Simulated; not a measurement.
# Ga3Ni5, PBE: a self-consistent calculation at fixed positions

Program: an electronic-structure code (development build), plane waves with its own PAW datasets. The cell is strained, with displaced atoms. It was generated, and needn't be a real material.

## Input

Lengths are in Å, energies in eV and positions fractional. Keys for the starting density, mixing and convergence are left out.

```yaml
crystal:
  lattice:
    - [3.746256, 3.387554, -0.060754]
    - [3.680383, -3.31374, -0.020282]
    - [0.040572, 0.022705, -3.765531]
  atoms:
    - { symbol: Ga, position: [0.260208, 0.282167, 0.507865] }
    - { symbol: Ga, position: [0.730805, 0.753661, 0.503233] }
    - { symbol: Ga, position: [0.993358, 0.984337, 0.033541] }
    - { symbol: Ni, position: [0.258651, 0.770318, 0.481807] }
    - { symbol: Ni, position: [0.785051, 0.250646, 0.524333] }
    - { symbol: Ni, position: [0.499166, 0.496379, 0.99925] }
    - { symbol: Ni, position: [0.501388, 0.002784, 0.994498] }
    - { symbol: Ni, position: [0.982117, 0.497916, 0.00735] }
kpoints:
  mp_grid: { grid: [4, 4, 5], shift: [0.0, 0.5, 0.0] }
magnetization:
  spin_polarized: false
scf:
  occupations: { method: fermi_dirac }
  lower_state_search: "off"
hamiltonian:
  pseudopotentials: { kind: paw }
  xc: pbe
basis:
  ecutwfc: 420
```

## Result

- Free energy: -40550.1812 eV per cell, -5068.7726 eV per atom (its zero depends on the PAW datasets)
- Energy extrapolated to zero smearing: -40550.1190 eV per cell
- Valence electrons: 129
- k-points at the start of the run: 40
- Spin: not polarised

Electrons near each atom are the smooth valence density's integral over a sphere (radii in Å: Ga 1.40, Ni 1.38). The spheres may overlap, only waves up to 11 Å⁻¹ are summed, and the values aren't ionic charges.

| Atom | Electrons |
|---|---|
| Ga 1 | 12.47 |
| Ga 2 | 12.56 |
| Ga 3 | 12.56 |
| Ni 4 | 17.99 |
| Ni 5 | 18.01 |
| Ni 6 | 17.96 |
| Ni 7 | 17.99 |
| Ni 8 | 17.98 |

Long-wave Fourier components of the smooth valence density, as its integral over the cell times exp(-iG·r), in electrons:

| h k l | d, Å | Re | Im |
|---|---|---|---|
| 1 0 0 | 5.023 | -4.52 | 1.91 |
| 0 1 0 | 4.926 | -5.04 | 0.33 |
| 0 0 1 | 3.765 | 4.89 | -0.95 |
| 1 1 0 | 3.712 | 4.64 | -4.00 |
| 1 -1 0 | 3.350 | -13.9 | 2.41 |
| 1 0 1 | 3.047 | -8.63 | -0.22 |
| 0 1 1 | 2.999 | -0.77 | -1.15 |
| 0 1 -1 | 2.983 | -8.91 | 1.15 |
| 1 0 -1 | 2.979 | -2.21 | 4.94 |
| 1 1 1 | 2.672 | -12.5 | 2.32 |
| 1 1 -1 | 2.615 | -12.8 | 5.62 |
| 1 -1 1 | 2.517 | 2.95 | -7.42 |
| 2 0 0 | 2.512 | 5.40 | 9.08 |
| 1 -1 -1 | 2.488 | 4.42 | -4.64 |

This state isn't known to be the ground state.
